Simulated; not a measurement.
# Ge2Zn2Na3Fe, r2SCAN: a self-consistent calculation at fixed positions

Program: an electronic-structure code (development build), plane waves with its own PAW datasets. The cell is a crystal's, with a point defect. It was generated, and needn't be a real material.

## Input

Lengths are in Å, energies in eV and positions fractional. Keys for the starting density, mixing and convergence are left out.

```yaml
crystal:
  lattice:
    - [4.557318, 3.66374, 0.015804]
    - [4.585701, -3.698903, 0.009844]
    - [-0.015346, -0.004418, -5.326866]
  atoms:
    - { symbol: Ge, position: [0.792068, 0.22767, 0.744455] }
    - { symbol: Ge, position: [0.238895, 0.770306, 0.263028] }
    - { symbol: Zn, position: [0.491515, 0.502053, 0.994524] }
    - { symbol: Zn, position: [0.510562, 0.489191, 0.49682] }
    - { symbol: Na, position: [0.27639, 0.038915, 0.74413] }
    - { symbol: Na, position: [0.70344, 0.977373, 0.270587] }
    - { symbol: Na, position: [0.005903, 0.320425, 0.269361] }
    - { symbol: Fe, position: [0.956335, 0.703787, 0.776663] }
kpoints:
  mp_grid: { grid: [3, 3, 4], shift: [0.0, 0.0, 0.5] }
magnetization:
  spin_polarized: false
scf:
  occupations: { method: fermi_dirac, width: 0.0164 }
  lower_state_search: "off"
hamiltonian:
  pseudopotentials: { kind: paw }
  xc: r2scan
basis:
  ecutwfc: 500
```

## Result

- Free energy: -24205.0150 eV per cell, -3025.6269 eV per atom (its zero depends on the PAW datasets)
- Energy extrapolated to zero smearing: -24205.0104 eV per cell
- Valence electrons: 95
- k-points at the start of the run: 18
- Spin: not polarised

Electrons near each atom are the smooth valence density's integral over a sphere (radii in Å: Ge 1.40, Zn 1.40, Na 1.40, Fe 1.40). The spheres may overlap, only waves up to 11 Å⁻¹ are summed, and the values aren't ionic charges.

| Atom | Electrons |
|---|---|
| Ge 1 | 12.94 |
| Ge 2 | 12.92 |
| Zn 3 | 11.27 |
| Zn 4 | 11.33 |
| Na 5 | 8.26 |
| Na 6 | 8.28 |
| Na 7 | 8.28 |
| Fe 8 | 14.93 |

Long-wave Fourier components of the smooth valence density, as its integral over the cell times exp(-iG·r), in electrons:

| h k l | d, Å | Re | Im |
|---|---|---|---|
| 0 1 0 | 5.756 | -9.89 | 5.20 |
| 1 0 0 | 5.713 | 1.10 | 3.11 |
| 0 0 1 | 5.327 | -1.35 | 6.43 |
| 1 1 0 | 4.571 | 26.6 | 2.99 |
| 0 1 -1 | 3.914 | -7.62 | 3.69 |
| 1 0 -1 | 3.905 | 12.6 | -8.60 |
| 0 1 1 | 3.905 | 4.37 | 2.43 |
| 1 0 1 | 3.886 | -9.91 | 7.30 |
| 1 -1 0 | 3.681 | -5.68 | -4.57 |
| 1 1 -1 | 3.479 | 1.59 | 5.40 |
| 1 1 1 | 3.459 | -4.49 | -0.67 |
| 1 -1 -1 | 3.031 | -23.3 | -6.15 |
| 1 -1 1 | 3.026 | 26.4 | 3.06 |
| 0 2 0 | 2.878 | -3.10 | -1.47 |

This state isn't known to be the ground state.
